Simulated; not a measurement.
# Os2LuSi2, HSE06: a self-consistent calculation at fixed positions

Program: an electronic-structure code (development build), plane waves with its own PAW datasets. The cell is strained, with displaced atoms. It was generated, and needn't be a real material.

## Input

Lengths are in Å, energies in eV and positions fractional. Keys for the starting density, mixing and convergence are left out.

```yaml
crystal:
  lattice:
    - [0.003275, 4.14792, 0.00237]
    - [4.151558, 0.003275, -0.010916]
    - [2.090099, 2.072843, -4.822436]
  atoms:
    - { symbol: Os, position: [0.834332, 0.335141, 0.475877], spin: 2.0 }
    - { symbol: Os, position: [0.243497, 0.706274, 0.503686], spin: 2.0 }
    - { symbol: Lu, position: [0.973218, 0.013787, 0.043922] }
    - { symbol: Si, position: [0.437875, 0.42467, 0.282199] }
    - { symbol: Si, position: [0.624039, 0.685914, 0.768858] }
kpoints:
  mp_grid: { grid: [3, 3, 2], shift: [0, 0, 0] }
magnetization:
  spin_polarized: true
scf:
  occupations: { method: fermi_dirac, width: 0.129 }
hamiltonian:
  pseudopotentials: { kind: paw }
  xc: hse06
basis:
  ecutwfc: 420
```

## Result

The hybrid ran on the mesh above. Its free energy and density were then corrected to a 5×5×4 mesh, by adding the change that a PBE run showed between the two meshes.

- Free energy: -38776.9667 eV per cell, -7755.3933 eV per atom (its zero depends on the PAW datasets)
- Valence electrons: 65
- k-points at the start of the run: 10
- Spin: collinear, with every site's spin moment under 0.01 μB

Electrons near each atom are the smooth valence density's integral over a sphere (radii in Å: Os 1.40, Lu 1.40, Si 1.40). The spheres may overlap, only waves up to 11 Å⁻¹ are summed, and the values aren't ionic charges.

| Atom | Electrons |
|---|---|
| Os 1 | 15.42 |
| Os 2 | 15.54 |
| Lu 3 | 22.84 |
| Si 4 | 5.04 |
| Si 5 | 3.75 |

Long-wave Fourier components of the smooth valence density, as its integral over the cell times exp(-iG·r), in electrons:

| h k l | d, Å | Re | Im |
|---|---|---|---|
| 0 0 1 | 4.818 | -5.30 | -7.42 |
| 0 1 1 | 3.820 | 22.9 | -6.05 |
| 1 0 0 | 3.812 | 22.2 | 2.30 |
| 1 0 1 | 3.808 | 13.2 | -0.59 |
| 0 1 0 | 3.805 | 8.08 | 0.33 |
| 1 1 1 | 2.937 | 4.09 | -0.17 |
| 1 -1 0 | 2.932 | 0.72 | 6.68 |
| 0 1 2 | 2.547 | 9.58 | -9.80 |
| 1 0 -1 | 2.541 | 9.42 | 8.28 |
| 1 0 2 | 2.538 | 16.8 | -6.49 |
| 0 1 -1 | 2.534 | 22.9 | 1.30 |
| 1 1 2 | 2.511 | 25.8 | -9.68 |
| 1 -1 -1 | 2.510 | 27.7 | 5.14 |
| 1 1 0 | 2.504 | 25.9 | -2.93 |

This state isn't known to be the ground state.
